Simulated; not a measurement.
# SiCs2F6, PBE: a self-consistent calculation at fixed positions

Program: an electronic-structure code (development build), plane waves with its own PAW datasets. The cell matches entry 1010285 of the Crystallography Open Database, at 1.032 times its volume per atom.

## Input

Lengths are in Å, energies in eV and positions fractional. Keys for the starting density, mixing and convergence are left out.

```yaml
crystal:
  lattice:
    - [0.0, 4.492194, 4.492194]
    - [4.492194, 0.0, 4.492194]
    - [4.492194, 4.492194, 0.0]
  atoms:
    - { symbol: Si, position: [0.0, 0.0, 0.0] }
    - { symbol: Cs, position: [0.25, 0.25, 0.25] }
    - { symbol: Cs, position: [0.75, 0.75, 0.75] }
    - { symbol: F, position: [0.79, 0.21, 0.21] }
    - { symbol: F, position: [0.21, 0.79, 0.21] }
    - { symbol: F, position: [0.21, 0.79, 0.79] }
    - { symbol: F, position: [0.79, 0.21, 0.79] }
    - { symbol: F, position: [0.21, 0.21, 0.79] }
    - { symbol: F, position: [0.79, 0.79, 0.21] }
kpoints:
  mp_grid: { grid: [4, 4, 4], shift: [0.0, 0.0, 0.0] }
magnetization:
  spin_polarized: false
scf:
  occupations: { method: cold, width: 0.0151 }
  lower_state_search: "off"
hamiltonian:
  pseudopotentials: { kind: paw }
  xc: pbe
basis:
  ecutwfc: 420
```

## Result

- Free energy: -16837.7180 eV per cell, -1870.8576 eV per atom (its zero depends on the PAW datasets)
- Energy extrapolated to zero smearing: -16837.7180 eV per cell
- Valence electrons: 64
- k-points at the start of the run: 8
- Spin: not polarised

Electrons near each atom are the smooth valence density's integral over a sphere (radii in Å: Si 1.40, Cs 1.40, F 0.96). The spheres may overlap, only waves up to 11 Å⁻¹ are summed, and the values aren't ionic charges.

| Atom | Electrons |
|---|---|
| Si 1 | 4.47 |
| Cs 2 | 6.70 |
| Cs 3 | 6.70 |
| F 4 | 6.69 |
| F 5 | 6.69 |
| F 6 | 6.69 |
| F 7 | 6.69 |
| F 8 | 6.69 |
| F 9 | 6.69 |

Long-wave Fourier components of the smooth valence density, as its integral over the cell times exp(-iG·r), in electrons:

| h k l | d, Å | Re | Im |
|---|---|---|---|
| 0 0 1 | 5.187 | 11.9 | 0.00 |
| 0 1 0 | 5.187 | 11.9 | 0.00 |
| 1 0 0 | 5.187 | 11.9 | 0.00 |
| 1 1 1 | 5.187 | 11.9 | 0.00 |
| 0 1 1 | 4.492 | 5.53 | 0.00 |
| 1 0 1 | 4.492 | 5.53 | 0.00 |
| 1 1 0 | 4.492 | 5.53 | 0.00 |
| 0 1 -1 | 3.176 | -0.87 | 0.00 |
| 1 0 -1 | 3.176 | -0.87 | 0.00 |
| 1 1 2 | 3.176 | -0.87 | 0.00 |
| 1 2 1 | 3.176 | -0.87 | 0.00 |
| 1 -1 0 | 3.176 | -0.87 | 0.00 |
| 2 1 1 | 3.176 | -0.87 | 0.00 |
| 0 1 2 | 2.709 | -1.42 | 0.00 |

This state isn't known to be the ground state.
